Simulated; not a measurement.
# Zn15Se16, r2SCAN: a self-consistent calculation at fixed positions

Program: an electronic-structure code (development build), plane waves with its own PAW datasets. The cell is a crystal's, with a point defect. It was generated, and needn't be a real material.

## Input

Lengths are in Å, energies in eV and positions fractional. Keys for the starting density, mixing and convergence are left out.

```yaml
crystal:
  lattice:
    - [-5.61860624, 5.61860624, 5.61860624]
    - [5.61860624, -5.61860624, 5.61860624]
    - [5.61860624, 5.61860624, -5.61860624]
  atoms:
    - { symbol: Zn, position: [0.0, 0.25, 0.75] }
    - { symbol: Zn, position: [0.0, 0.5, 0.5] }
    - { symbol: Zn, position: [0.0, 0.75, 0.25] }
    - { symbol: Zn, position: [0.25, 0.0, 0.75] }
    - { symbol: Zn, position: [0.25, 0.25, 0.5] }
    - { symbol: Zn, position: [0.25, 0.5, 0.25] }
    - { symbol: Zn, position: [0.25, 0.75, 0.0] }
    - { symbol: Zn, position: [0.5, 0.0, 0.5] }
    - { symbol: Zn, position: [0.5, 0.25, 0.25] }
    - { symbol: Zn, position: [0.5, 0.5, 0.0] }
    - { symbol: Zn, position: [0.5, 0.75, 0.75] }
    - { symbol: Zn, position: [0.75, 0.0, 0.25] }
    - { symbol: Zn, position: [0.75, 0.25, 0.0] }
    - { symbol: Zn, position: [0.75, 0.5, 0.75] }
    - { symbol: Zn, position: [0.75, 0.75, 0.5] }
    - { symbol: Se, position: [0.257099739, 0.257099739, 0.257099739], spin: 0.25 }
    - { symbol: Se, position: [0.25, 0.5, 0.0] }
    - { symbol: Se, position: [0.25, 0.75, 0.75] }
    - { symbol: Se, position: [0.25, 0.0, 0.5] }
    - { symbol: Se, position: [0.5, 0.25, 0.0] }
    - { symbol: Se, position: [0.5, 0.5, 0.75] }
    - { symbol: Se, position: [0.5, 0.75, 0.5] }
    - { symbol: Se, position: [0.5, 0.0, 0.25] }
    - { symbol: Se, position: [0.75, 0.25, 0.75] }
    - { symbol: Se, position: [0.75, 0.5, 0.5] }
    - { symbol: Se, position: [0.75, 0.75, 0.25] }
    - { symbol: Se, position: [0.742900261, 0.0, 0.0], spin: 0.25 }
    - { symbol: Se, position: [0.0, 0.25, 0.5] }
    - { symbol: Se, position: [0.0, 0.5, 0.25] }
    - { symbol: Se, position: [0.0, 0.742900261, 0.0], spin: 0.25 }
    - { symbol: Se, position: [0.0, 0.0, 0.742900261], spin: 0.25 }
kpoints:
  mp_grid: { grid: [3, 3, 3], shift: [0.5, 0.5, 0.5] }
magnetization:
  spin_polarized: true
scf:
  occupations: { method: fermi_dirac, width: 0.0758 }
hamiltonian:
  pseudopotentials: { kind: paw }
  xc: r2scan
basis:
  ecutwfc: 500
total_charge: -1
```

## Result

- Free energy: -137552.0159 eV per cell, -4437.1618 eV per atom (its zero depends on the PAW datasets)
- Energy extrapolated to zero smearing: -137551.9416 eV per cell
- Valence electrons: 437
- k-points at the start of the run: 4
- Spin: collinear, with every site's spin moment under 0.01 μB

Electrons near each atom are the smooth valence density's integral over a sphere (radii in Å: Zn 1.40, Se 1.40). The spheres may overlap, only waves up to 11 Å⁻¹ are summed, and the values aren't ionic charges.

| Atom | Electrons |
|---|---|
| Zn 1 | 11.36 |
| Zn 2 | 11.36 |
| Zn 3 | 11.36 |
| Zn 4 | 11.36 |
| Zn 5 | 11.36 |
| Zn 6 | 11.36 |
| Zn 7 | 11.36 |
| Zn 8 | 11.36 |
| Zn 9 | 11.36 |
| Zn 10 | 11.36 |
| Zn 11 | 11.36 |
| Zn 12 | 11.36 |
| Zn 13 | 11.36 |
| Zn 14 | 11.36 |
| Zn 15 | 11.36 |
| Se 16 | 15.11 |
| Se 17 | 15.22 |
| Se 18 | 15.22 |
| Se 19 | 15.22 |
| Se 20 | 15.22 |
| Se 21 | 15.22 |
| Se 22 | 15.22 |
| Se 23 | 15.22 |
| Se 24 | 15.22 |
| Se 25 | 15.22 |
| Se 26 | 15.22 |
| Se 27 | 15.11 |
| Se 28 | 15.22 |
| Se 29 | 15.22 |
| Se 30 | 15.11 |
| Se 31 | 15.11 |

Long-wave Fourier components of the smooth valence density, as its integral over the cell times exp(-iG·r), in electrons:

| h k l | d, Å | Re | Im |
|---|---|---|---|
| 0 0 1 | 7.946 | -12.4 | 0.00 |
| 0 1 0 | 7.946 | -12.4 | 0.00 |
| 0 1 -1 | 7.946 | -12.4 | 0.00 |
| 1 0 0 | 7.946 | -12.4 | 0.00 |
| 1 0 -1 | 7.946 | -12.4 | 0.00 |
| 1 -1 0 | 7.946 | -12.4 | 0.00 |
| 1 1 -1 | 5.619 | -13.1 | 0.00 |
| 1 -1 1 | 5.619 | -13.1 | 0.00 |
| 1 -1 -1 | 5.619 | -13.1 | 0.00 |
| 0 1 1 | 4.588 | -11.1 | 1.29 |
| 0 1 -2 | 4.588 | -11.1 | 1.29 |
| 0 2 -1 | 4.588 | -11.1 | -1.29 |
| 1 0 1 | 4.588 | -11.1 | 1.29 |
| 1 0 -2 | 4.588 | -11.1 | 1.29 |

This state isn't known to be the ground state.
